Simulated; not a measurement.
# Eu2Ge2P2, PBE: a self-consistent calculation at fixed positions

Program: an electronic-structure code (development build), plane waves with its own PAW datasets. The cell is a known structure type with other elements put in, then strained and with its atoms displaced. It was generated, and needn't be a real material.

## Input

Lengths are in Å, energies in eV and positions fractional. Keys for the starting density, mixing and convergence are left out.

```yaml
crystal:
  lattice:
    - [4.095947, 0.003624, 0.090123]
    - [0.003624, 3.91077, -0.027004]
    - [0.184206, -0.055195, 8.119484]
  atoms:
    - { symbol: Eu, position: [0.244868, 0.254061, 0.671094] }
    - { symbol: Eu, position: [0.747357, 0.759152, 0.331865] }
    - { symbol: Ge, position: [0.255252, 0.248739, 0.050249] }
    - { symbol: Ge, position: [0.754863, 0.74223, 0.945304] }
    - { symbol: P, position: [0.251151, 0.253778, 0.333512] }
    - { symbol: P, position: [0.738499, 0.724071, 0.666646] }
kpoints:
  mp_grid: { grid: [5, 5, 3], shift: [0.5, 0.5, 0.0] }
magnetization:
  spin_polarized: false
scf:
  occupations: { method: fermi_dirac }
  lower_state_search: "off"
hamiltonian:
  pseudopotentials: { kind: paw }
  xc: pbe
basis:
  ecutwfc: 420
```

## Result

- Free energy: -27626.2350 eV per cell, -4604.3725 eV per atom (its zero depends on the PAW datasets)
- Energy extrapolated to zero smearing: -27625.4220 eV per cell
- Valence electrons: 72
- k-points at the start of the run: 38
- Spin: not polarised

Electrons near each atom are the smooth valence density's integral over a sphere (radii in Å: Eu 1.40, Ge 1.40, P 1.39). The spheres may overlap, only waves up to 11 Å⁻¹ are summed, and the values aren't ionic charges.

| Atom | Electrons |
|---|---|
| Eu 1 | 14.87 |
| Eu 2 | 14.86 |
| Ge 3 | 12.82 |
| Ge 4 | 12.85 |
| P 5 | 4.72 |
| P 6 | 4.76 |

Long-wave Fourier components of the smooth valence density, as its integral over the cell times exp(-iG·r), in electrons:

| h k l | d, Å | Re | Im |
|---|---|---|---|
| 0 0 1 | 8.113 | 5.49 | 0.49 |
| 1 0 0 | 4.093 | -0.08 | 0.00 |
| 0 0 2 | 4.056 | 2.00 | 0.74 |
| 0 1 0 | 3.910 | -0.61 | -0.06 |
| 1 0 1 | 3.722 | 8.37 | 0.28 |
| 1 0 -1 | 3.590 | -8.25 | -0.82 |
| 0 1 -1 | 3.542 | -8.55 | 1.05 |
| 0 1 1 | 3.504 | 7.82 | -1.55 |
| 1 0 2 | 2.948 | -24.6 | 0.06 |
| 0 1 -2 | 2.835 | 23.7 | -0.54 |
| 1 1 0 | 2.831 | -39.8 | 0.05 |
| 1 -1 0 | 2.824 | 39.7 | -0.04 |
| 1 0 -2 | 2.819 | 23.9 | -0.11 |
| 0 1 2 | 2.796 | -24.1 | 0.49 |

This state isn't known to be the ground state.
